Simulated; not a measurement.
# O2, PBE: a self-consistent calculation at fixed positions

Program: an electronic-structure code (development build), plane waves with its own PAW datasets. The system is an isolated atom, molecule or cluster in a periodic box.

## Input

Lengths are in Å, energies in eV and positions fractional. Keys for the starting density, mixing and convergence are left out.

```yaml
crystal:
  lattice:
    - [12.53823, 0.0, 0.0]
    - [0.0, 10.31337, 0.0]
    - [0.0, 0.0, 11.227605]
  atoms:
    - { symbol: O, position: [0.611799, 0.374346, 0.715919] }
    - { symbol: O, position: [0.689792, 0.483832, 0.766126] }
kpoints:
  mp_grid: { grid: [1, 1, 1], shift: [0.0, 0.0, 0.0] }
magnetization:
  spin_polarized: false
scf:
  occupations: { method: fermi_dirac, width: 0.0782 }
  lower_state_search: "off"
hamiltonian:
  pseudopotentials: { kind: paw }
  xc: pbe
basis:
  ecutwfc: 420
```

## Result

- Free energy: -1126.7067 eV per cell, -563.3533 eV per atom (its zero depends on the PAW datasets)
- Energy extrapolated to zero smearing: -1126.5982 eV per cell
- Valence electrons: 12
- k-points at the start of the run: 1
- Spin: not polarised

Electrons near each atom are the smooth valence density's integral over a sphere (radii in Å: O 0.95). The spheres may overlap, only waves up to 11 Å⁻¹ are summed, and the values aren't ionic charges.

| Atom | Electrons |
|---|---|
| O 1 | 5.17 |
| O 2 | 5.17 |

Long-wave Fourier components of the smooth valence density, as its integral over the cell times exp(-iG·r), in electrons:

| h k l | d, Å | Re | Im |
|---|---|---|---|
| 1 0 0 | 12.538 | -6.65 | 9.24 |
| 0 0 1 | 11.228 | -0.65 | 11.5 |
| 0 1 0 | 10.313 | -9.87 | -4.71 |
| 1 0 1 | 8.364 | -8.17 | -6.60 |
| 1 0 -1 | 8.364 | 9.58 | 6.10 |
| 1 1 0 | 7.965 | 8.30 | -4.55 |
| 1 -1 0 | 7.965 | 2.00 | -11.1 |
| 0 1 1 | 7.595 | 4.77 | -8.69 |
| 0 1 -1 | 7.595 | -4.21 | 10.3 |
| 1 1 1 | 6.496 | 3.51 | 7.34 |
| 1 1 -1 | 6.496 | -5.32 | -8.51 |
| 1 -1 1 | 6.496 | 10.7 | 2.56 |
| 1 -1 -1 | 6.496 | -10.6 | -1.29 |
| 2 0 0 | 6.269 | -3.09 | -9.19 |

This state isn't known to be the ground state.
